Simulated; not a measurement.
# O6CdTi, LDA: a self-consistent calculation at fixed positions

Program: an electronic-structure code (development build), plane waves with its own PAW datasets. The cell is a known structure type with other elements put in, at an estimated volume. It was generated, and needn't be a real material.

## Input

Lengths are in Å, energies in eV and positions fractional. Keys for the starting density, mixing and convergence are left out.

```yaml
crystal:
  lattice:
    - [5.02087123, 0.0, 0.0]
    - [-2.51043512, 4.34820567, 0.0]
    - [-2.51043512, 1.44940222, 4.43073177]
  atoms:
    - { symbol: O, position: [0.385, 0.96, 0.21] }
    - { symbol: O, position: [0.04, 0.215, 0.21] }
    - { symbol: O, position: [0.785, 0.615, 0.21] }
    - { symbol: O, position: [0.615, 0.04, 0.79] }
    - { symbol: O, position: [0.96, 0.785, 0.79] }
    - { symbol: O, position: [0.215, 0.385, 0.79] }
    - { symbol: Cd, position: [0.0, 0.0, 0.0] }
    - { symbol: Ti, position: [0.5, 0.5, 0.5] }
kpoints:
  mp_grid: { grid: [4, 4, 4], shift: [0.0, 0.0, 0.5] }
magnetization:
  spin_polarized: false
scf:
  occupations: { method: fermi_dirac, width: 0.0183 }
  lower_state_search: "off"
hamiltonian:
  pseudopotentials: { kind: paw }
  xc: lda
basis:
  ecutwfc: 420
```

## Result

- Free energy: -13879.7729 eV per cell, -1734.9716 eV per atom (its zero depends on the PAW datasets)
- Energy extrapolated to zero smearing: -13879.7650 eV per cell
- Valence electrons: 68
- k-points at the start of the run: 12
- Spin: not polarised

Electrons near each atom are the smooth valence density's integral over a sphere (radii in Å: O 0.95, Cd 1.40, Ti 1.40). The spheres may overlap, only waves up to 11 Å⁻¹ are summed, and the values aren't ionic charges.

| Atom | Electrons |
|---|---|
| O 1 | 5.54 |
| O 2 | 5.54 |
| O 3 | 5.54 |
| O 4 | 5.54 |
| O 5 | 5.54 |
| O 6 | 5.54 |
| Cd 7 | 21.92 |
| Ti 8 | 10.36 |

Long-wave Fourier components of the smooth valence density, as its integral over the cell times exp(-iG·r), in electrons:

| h k l | d, Å | Re | Im |
|---|---|---|---|
| 0 0 1 | 4.431 | 14.9 | 0.00 |
| 0 1 0 | 4.133 | 11.4 | 0.00 |
| 1 0 0 | 4.133 | 11.4 | 0.00 |
| 1 -1 -1 | 4.133 | 11.4 | 0.00 |
| 1 0 -1 | 3.639 | 23.0 | 0.00 |
| 0 1 1 | 3.639 | 23.0 | 0.00 |
| 1 -1 0 | 3.639 | 23.0 | 0.00 |
| 0 1 -1 | 2.640 | 19.7 | 0.00 |
| 1 0 1 | 2.640 | 19.7 | 0.00 |
| 1 -1 -2 | 2.640 | 19.7 | 0.00 |
| 1 1 0 | 2.510 | 6.96 | 0.00 |
| 2 -1 -1 | 2.510 | 6.96 | 0.00 |
| 1 -2 -1 | 2.510 | 6.96 | 0.00 |
| 0 1 2 | 2.268 | 2.05 | 0.00 |

This state isn't known to be the ground state.
